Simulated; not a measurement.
# SbSe4Na3, a composed functional: a self-consistent calculation at fixed positions

Program: an electronic-structure code (development build), plane waves with its own PAW datasets. The cell is strained, with displaced atoms. It was generated, and needn't be a real material.

## Input

Lengths are in Å, energies in eV and positions fractional. Keys for the starting density, mixing and convergence are left out.

```yaml
crystal:
  lattice:
    - [-3.683951, 3.711871, 3.738087]
    - [3.778865, -3.712049, 3.83318]
    - [3.756076, 3.784174, -3.738266]
  atoms:
    - { symbol: Sb, position: [0.005833, 0.993744, 0.005444] }
    - { symbol: Se, position: [0.36924, 0.373274, 0.373447] }
    - { symbol: Se, position: [0.617658, 0.007548, 0.004999] }
    - { symbol: Se, position: [0.998776, 0.994109, 0.617071] }
    - { symbol: Se, position: [0.00045, 0.615973, 0.996436] }
    - { symbol: Na, position: [0.00029, 0.505779, 0.513812] }
    - { symbol: Na, position: [0.504224, 0.001996, 0.500819] }
    - { symbol: Na, position: [0.496374, 0.50444, 0.99783] }
kpoints:
  mp_grid: { grid: [2, 2, 2], shift: [0, 0, 0] }
magnetization:
  spin_polarized: false
scf:
  occupations: { method: methfessel_paxton, width: 0.0126 }
hamiltonian:
  pseudopotentials: { kind: paw }
  xc:
    exchange: pbe
    correlation: pbe
    exx: [{ coeff: 0.353, omega: 1.019 }, { coeff: 0.103 }]
basis:
  ecutwfc: 420
```

## Result

The hybrid ran on the mesh above. Its free energy and density were then corrected to a 4×4×4 mesh, by adding the change that a PBE run showed between the two meshes.

- Free energy: -32837.9367 eV per cell, -4104.7421 eV per atom (its zero depends on the PAW datasets)
- Valence electrons: 106
- k-points at the start of the run: 8
- Spin: not polarised

Electrons near each atom are the smooth valence density's integral over a sphere (radii in Å: Sb 1.40, Se 1.40, Na 1.40). The spheres may overlap, only waves up to 11 Å⁻¹ are summed, and the values aren't ionic charges.

| Atom | Electrons |
|---|---|
| Sb 1 | 13.21 |
| Se 2 | 15.03 |
| Se 3 | 14.99 |
| Se 4 | 15.00 |
| Se 5 | 15.04 |
| Na 6 | 8.21 |
| Na 7 | 8.20 |
| Na 8 | 8.19 |

Long-wave Fourier components of the smooth valence density, as the integral over the cell of the density times exp(-iG·r), in electrons:

| h k l | d, Å | Re | Im |
|---|---|---|---|
| 0 1 0 | 5.407 | 12.1 | 0.05 |
| 0 0 1 | 5.365 | 12.1 | -0.30 |
| 0 1 -1 | 5.327 | 12.0 | 1.23 |
| 1 0 0 | 5.325 | 12.4 | -1.16 |
| 1 0 -1 | 5.273 | 11.3 | -1.29 |
| 1 -1 0 | 5.263 | 10.9 | -1.08 |
| 1 1 -1 | 3.785 | -3.44 | -0.48 |
| 1 -1 -1 | 3.766 | -5.76 | 0.83 |
| 1 -1 1 | 3.748 | -3.94 | -1.86 |
| 0 1 1 | 3.121 | -3.98 | 24.4 |
| 1 1 0 | 3.119 | -3.33 | 27.7 |
| 1 0 1 | 3.100 | -3.45 | 26.2 |
| 0 2 -1 | 3.099 | -1.20 | -27.4 |
| 1 -2 0 | 3.081 | -2.33 | 23.8 |

This state isn't known to be the ground state.
